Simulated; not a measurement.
# O10V4Li2, r2SCAN: a self-consistent calculation at fixed positions

Program: an electronic-structure code (development build), plane waves with its own PAW datasets. The cell is strained, with displaced atoms. It was generated, and needn't be a real material.

## Input

Lengths are in Å, energies in eV and positions fractional. Keys for the starting density, mixing and convergence are left out.

```yaml
crystal:
  lattice:
    - [-11.05674693, 0.03764403, 0.33401653]
    - [-0.03692223, -5.07801014, 1.6823508]
    - [-0.07008975, 5.1220549, 1.80347938]
  atoms:
    - { symbol: O, position: [0.87328861, 0.96484296, 0.05552651] }
    - { symbol: O, position: [0.12750152, 0.03699558, 0.94470984] }
    - { symbol: O, position: [0.37265393, 0.0377623, 0.95333487] }
    - { symbol: O, position: [0.62745818, 0.94924513, 0.03577501] }
    - { symbol: V, position: [0.59552829, 0.7938275, 0.20276734] }
    - { symbol: V, position: [0.40129839, 0.21254044, 0.80362138] }
    - { symbol: V, position: [0.09907084, 0.20209154, 0.79081275] }
    - { symbol: V, position: [0.90111325, 0.80189473, 0.21398369] }
    - { symbol: O, position: [0.92542944, 0.23024672, 0.75633116] }
    - { symbol: O, position: [0.07022774, 0.76766917, 0.24118624] }
    - { symbol: O, position: [0.42731625, 0.76684878, 0.24262232] }
    - { symbol: O, position: [0.56867404, 0.25706565, 0.78734219] }
    - { symbol: Li, position: [0.24655366, 0.89434654, 0.10492347] }
    - { symbol: Li, position: [0.74594717, 0.10564098, 0.88716835] }
    - { symbol: O, position: [0.75255, 0.7095777, 0.28271362] }
    - { symbol: O, position: [0.24875034, 0.27867908, 0.71383369] }
kpoints:
  mp_grid: { grid: [2, 6, 5], shift: [0.5, 0.5, 0.5] }
magnetization:
  spin_polarized: false
scf:
  occupations: { method: fermi_dirac }
  lower_state_search: "off"
hamiltonian:
  pseudopotentials: { kind: paw }
  xc: r2scan
basis:
  ecutwfc: 500
```

## Result

- Free energy: -17777.6176 eV per cell, -1111.1011 eV per atom (its zero depends on the PAW datasets)
- Energy extrapolated to zero smearing: -17777.5436 eV per cell
- Valence electrons: 118
- k-points at the start of the run: 30
- Spin: not polarised

Electrons near each atom are the smooth valence density's integral over a sphere (radii in Å: O 0.95, V 1.40, Li 1.40). The spheres may overlap, only waves up to 11 Å⁻¹ are summed, and the values aren't ionic charges.

| Atom | Electrons |
|---|---|
| O 1 | 5.65 |
| O 2 | 5.67 |
| O 3 | 5.65 |
| O 4 | 5.65 |
| V 5 | 13.96 |
| V 6 | 14.07 |
| V 7 | 14.12 |
| V 8 | 14.18 |
| O 9 | 5.86 |
| O 10 | 5.87 |
| O 11 | 5.87 |
| O 12 | 5.88 |
| Li 13 | 3.12 |
| Li 14 | 3.17 |
| O 15 | 5.76 |
| O 16 | 5.78 |

Long-wave Fourier components of the smooth valence density, as its integral over the cell times exp(-iG·r), in electrons:

| h k l | d, Å | Re | Im |
|---|---|---|---|
| 1 0 0 | 11.041 | -0.08 | -0.21 |
| 2 0 0 | 5.521 | 11.7 | 0.39 |
| 0 1 -1 | 5.099 | -47.6 | -0.53 |
| 1 -1 1 | 4.639 | 10.2 | -0.01 |
| 1 1 -1 | 4.619 | -10.7 | 0.27 |
| 2 -1 1 | 3.756 | -14.9 | -0.88 |
| 2 1 -1 | 3.735 | -15.0 | -0.15 |
| 3 0 0 | 3.680 | -1.24 | 0.18 |
| 0 0 1 | 3.318 | 30.5 | 0.07 |
| 0 1 0 | 3.270 | 30.4 | 0.07 |
| 1 0 1 | 3.232 | 19.7 | -0.14 |
| 1 1 0 | 3.183 | -19.3 | -0.57 |
| 1 0 -1 | 3.127 | -23.2 | 0.21 |
| 1 -1 0 | 3.089 | 21.9 | -0.29 |

This state isn't known to be the ground state.
